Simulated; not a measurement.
# Cd2Ge2Li4Se8, a composed functional: a self-consistent calculation at fixed positions

Program: an electronic-structure code (development build), plane waves with its own PAW datasets. The cell is a known structure type with other elements put in, then strained and with its atoms displaced. It was generated, and needn't be a real material.

## Input

Lengths are in Å, energies in eV and positions fractional. Keys for the starting density, mixing and convergence are left out.

```yaml
crystal:
  lattice:
    - [8.601662, -0.025277, -0.099477]
    - [-0.022378, 7.188915, -0.099487]
    - [-0.081882, -0.092501, 6.626697]
  atoms:
    - { symbol: Cd, position: [0.000157, 0.849626, 0.379139] }
    - { symbol: Cd, position: [0.494445, 0.149892, 0.870696] }
    - { symbol: Ge, position: [0.504498, 0.827779, 0.371738] }
    - { symbol: Ge, position: [0.998894, 0.171878, 0.872919] }
    - { symbol: Li, position: [0.760521, 0.663533, 0.885514] }
    - { symbol: Li, position: [0.743549, 0.333843, 0.375868] }
    - { symbol: Li, position: [0.242838, 0.666219, 0.873601] }
    - { symbol: Li, position: [0.253694, 0.33399, 0.371367] }
    - { symbol: Se, position: [0.001284, 0.870331, 0.770077] }
    - { symbol: Se, position: [0.504538, 0.135121, 0.270988] }
    - { symbol: Se, position: [0.731504, 0.674555, 0.252363] }
    - { symbol: Se, position: [0.771523, 0.327569, 0.754824] }
    - { symbol: Se, position: [0.268207, 0.66655, 0.249763] }
    - { symbol: Se, position: [0.223992, 0.326609, 0.76162] }
    - { symbol: Se, position: [0.505768, 0.813737, 0.72838] }
    - { symbol: Se, position: [0.000914, 0.189447, 0.218317] }
kpoints:
  mp_grid: { grid: [2, 3, 3], shift: [0.0, 0.5, 0.0] }
magnetization:
  spin_polarized: false
scf:
  occupations: { method: fermi_dirac }
  lower_state_search: "off"
hamiltonian:
  pseudopotentials: { kind: paw }
  xc: { exchange: rpbe, correlation: lyp }
basis:
  ecutwfc: 420
```

## Result

- Free energy: -69755.1649 eV per cell, -4359.6978 eV per atom (its zero depends on the PAW datasets)
- Energy extrapolated to zero smearing: -69755.1647 eV per cell
- Valence electrons: 208
- k-points at the start of the run: 10
- Spin: not polarised

Electrons near each atom are the smooth valence density's integral over a sphere (radii in Å: Cd 1.40, Ge 1.40, Li 1.40, Se 1.40). The spheres may overlap, only waves up to 11 Å⁻¹ are summed, and the values aren't ionic charges.

| Atom | Electrons |
|---|---|
| Cd 1 | 18.68 |
| Cd 2 | 18.69 |
| Ge 3 | 13.08 |
| Ge 4 | 13.26 |
| Li 5 | 2.75 |
| Li 6 | 2.73 |
| Li 7 | 2.74 |
| Li 8 | 2.71 |
| Se 9 | 15.21 |
| Se 10 | 15.14 |
| Se 11 | 15.11 |
| Se 12 | 15.11 |
| Se 13 | 15.08 |
| Se 14 | 15.11 |
| Se 15 | 15.14 |
| Se 16 | 15.16 |

Long-wave Fourier components of the smooth valence density, as its integral over the cell times exp(-iG·r), in electrons:

| h k l | d, Å | Re | Im |
|---|---|---|---|
| 1 0 0 | 8.600 | 1.19 | 0.62 |
| 0 1 0 | 7.187 | 31.6 | -0.67 |
| 0 0 1 | 6.623 | 1.67 | 0.59 |
| 1 -1 0 | 5.532 | 0.78 | 5.39 |
| 1 1 0 | 5.497 | -1.53 | -4.02 |
| 1 0 -1 | 5.309 | 0.62 | -2.19 |
| 1 0 1 | 5.188 | 1.62 | -0.75 |
| 0 1 -1 | 4.940 | -32.5 | -32.5 |
| 0 1 1 | 4.804 | 30.8 | -29.4 |
| 1 1 -1 | 4.308 | -4.40 | 0.09 |
| 2 0 0 | 4.300 | 47.2 | -2.19 |
| 1 -1 1 | 4.259 | -1.24 | 0.07 |
| 1 -1 -1 | 4.234 | -2.35 | 2.83 |
| 1 1 1 | 4.156 | -1.12 | -3.27 |

This state isn't known to be the ground state.
